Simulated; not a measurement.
# HfCuSn, BLYP with spin-orbit coupling: a self-consistent calculation at fixed positions

Program: an electronic-structure code (development build), plane waves with its own PAW datasets. The cell is a known structure type with other elements put in, then strained and with its atoms displaced. It was generated, and needn't be a real material.

## Input

Lengths are in Å, energies in eV and positions fractional. Keys for the starting density, mixing and convergence are left out.

```yaml
crystal:
  lattice:
    - [0.003295, 3.176172, 3.176139]
    - [3.176994, 0.001039, 3.178396]
    - [3.178759, 3.180195, -0.000727]
  atoms:
    - { symbol: Hf, position: [0.098754, 0.894955, 0.979738] }
    - { symbol: Cu, position: [0.493446, 0.480039, 0.482794], spin: 1, spin_axis: [0.70695, 0.70727, -0.00016] }
    - { symbol: Sn, position: [0.243992, 0.236298, 0.235587] }
kpoints:
  mp_grid: { grid: [5, 5, 5], shift: [0.0, 0.0, 0.0] }
magnetization:
  noncollinear: true
  spin_orbit: true
scf:
  occupations: { method: gaussian, width: 0.0988 }
hamiltonian:
  pseudopotentials: { kind: paw_fr }
  xc: blyp
basis:
  ecutwfc: 420
```

## Result

- Free energy: -28439.5084 eV per cell, -9479.8361 eV per atom (its zero depends on the PAW datasets)
- Energy extrapolated to zero smearing: -28439.5009 eV per cell
- Valence electrons: 59
- k-points at the start of the run: 125
- Spin: spinor wavefunctions, with every site's spin moment under 0.01 μB

Electrons near each atom are the smooth valence density's integral over a sphere (radii in Å: Hf 1.40, Cu 1.40, Sn 1.40). The spheres may overlap, only waves up to 11 Å⁻¹ are summed, and the values aren't ionic charges.

| Atom | Electrons |
|---|---|
| Hf 1 | 24.09 |
| Cu 2 | 18.53 |
| Sn 3 | 12.79 |

Long-wave Fourier components of the smooth valence density, as its integral over the cell times exp(-iG·r), in electrons:

| h k l | d, Å | Re | Im |
|---|---|---|---|
| 0 0 1 | 3.671 | 4.50 | -8.75 |
| 1 1 1 | 3.670 | 1.98 | 8.28 |
| 0 1 0 | 3.668 | 0.46 | 0.49 |
| 1 0 0 | 3.665 | 0.45 | -21.6 |
| 1 0 1 | 3.178 | 22.0 | -7.42 |
| 1 1 0 | 3.178 | 24.2 | 2.13 |
| 0 1 1 | 3.176 | 18.7 | 14.7 |
| 1 1 2 | 2.248 | 30.4 | 10.4 |
| 0 1 -1 | 2.248 | 30.2 | 7.13 |
| 1 2 1 | 2.247 | 26.4 | 16.7 |
| 1 0 -1 | 2.246 | 28.5 | -10.6 |
| 2 1 1 | 2.246 | 30.1 | -0.70 |
| 1 -1 0 | 2.245 | 22.3 | -14.5 |
| 1 0 2 | 1.917 | -0.92 | -2.22 |

This state isn't known to be the ground state.
